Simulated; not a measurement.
# Ir2As4, a composed functional: a self-consistent calculation at fixed positions

Program: an electronic-structure code (development build), plane waves with its own PAW datasets. The cell is a known structure type with other elements put in, at an estimated volume. It was generated, and needn't be a real material.

## Input

Lengths are in Å, energies in eV and positions fractional. Keys for the starting density, mixing and convergence are left out.

```yaml
crystal:
  lattice:
    - [5.433343, 0.0, 0.0]
    - [0.0, 6.1896, 0.0]
    - [0.0, 0.0, 2.971477]
  atoms:
    - { symbol: Ir, position: [0.0, 0.0, 0.0] }
    - { symbol: Ir, position: [0.5, 0.5, 0.5] }
    - { symbol: As, position: [0.17, 0.3666, 0.0] }
    - { symbol: As, position: [0.83, 0.6334, 0.0] }
    - { symbol: As, position: [0.67, 0.1334, 0.5] }
    - { symbol: As, position: [0.33, 0.8666, 0.5] }
kpoints:
  mp_grid: { grid: [4, 3, 6], shift: [0.0, 0.5, 0.0] }
magnetization:
  spin_polarized: false
scf:
  occupations: { method: fermi_dirac }
  lower_state_search: "off"
hamiltonian:
  pseudopotentials: { kind: paw }
  xc: { exchange: r2scan, correlation: pbesol }
basis:
  ecutwfc: 500
```

## Result

- Free energy: -43406.6400 eV per cell, -7234.4400 eV per atom (its zero depends on the PAW datasets)
- Energy extrapolated to zero smearing: -43406.6009 eV per cell
- Valence electrons: 94
- k-points at the start of the run: 24
- Spin: not polarised

Electrons near each atom are the smooth valence density's integral over a sphere (radii in Å: Ir 1.40, As 1.40). The spheres may overlap, only waves up to 11 Å⁻¹ are summed, and the values aren't ionic charges.

| Atom | Electrons |
|---|---|
| Ir 1 | 16.34 |
| Ir 2 | 16.34 |
| As 3 | 14.40 |
| As 4 | 14.40 |
| As 5 | 14.40 |
| As 6 | 14.40 |

Long-wave Fourier components of the smooth valence density, as the integral over the cell of the density times exp(-iG·r), in electrons:

| h k l | d, Å | Re | Im |
|---|---|---|---|
| 1 1 0 | 4.083 | 10.0 | 0.00 |
| 1 -1 0 | 4.083 | 10.0 | 0.00 |
| 0 2 0 | 3.095 | 16.3 | 0.00 |
| 2 0 0 | 2.717 | -2.11 | 0.00 |
| 1 2 0 | 2.689 | 32.3 | 0.00 |
| 1 -2 0 | 2.689 | -32.3 | 0.00 |
| 0 1 1 | 2.679 | -7.14 | 0.00 |
| 0 1 -1 | 2.679 | -7.14 | 0.00 |
| 1 0 1 | 2.607 | 34.7 | 0.00 |
| 1 0 -1 | 2.607 | 34.7 | 0.00 |
| 2 1 0 | 2.488 | -22.0 | 0.00 |
| 2 -1 0 | 2.488 | 22.0 | 0.00 |
| 1 1 1 | 2.403 | -22.1 | 0.00 |
| 1 1 -1 | 2.403 | -22.1 | 0.00 |

This state isn't known to be the ground state.
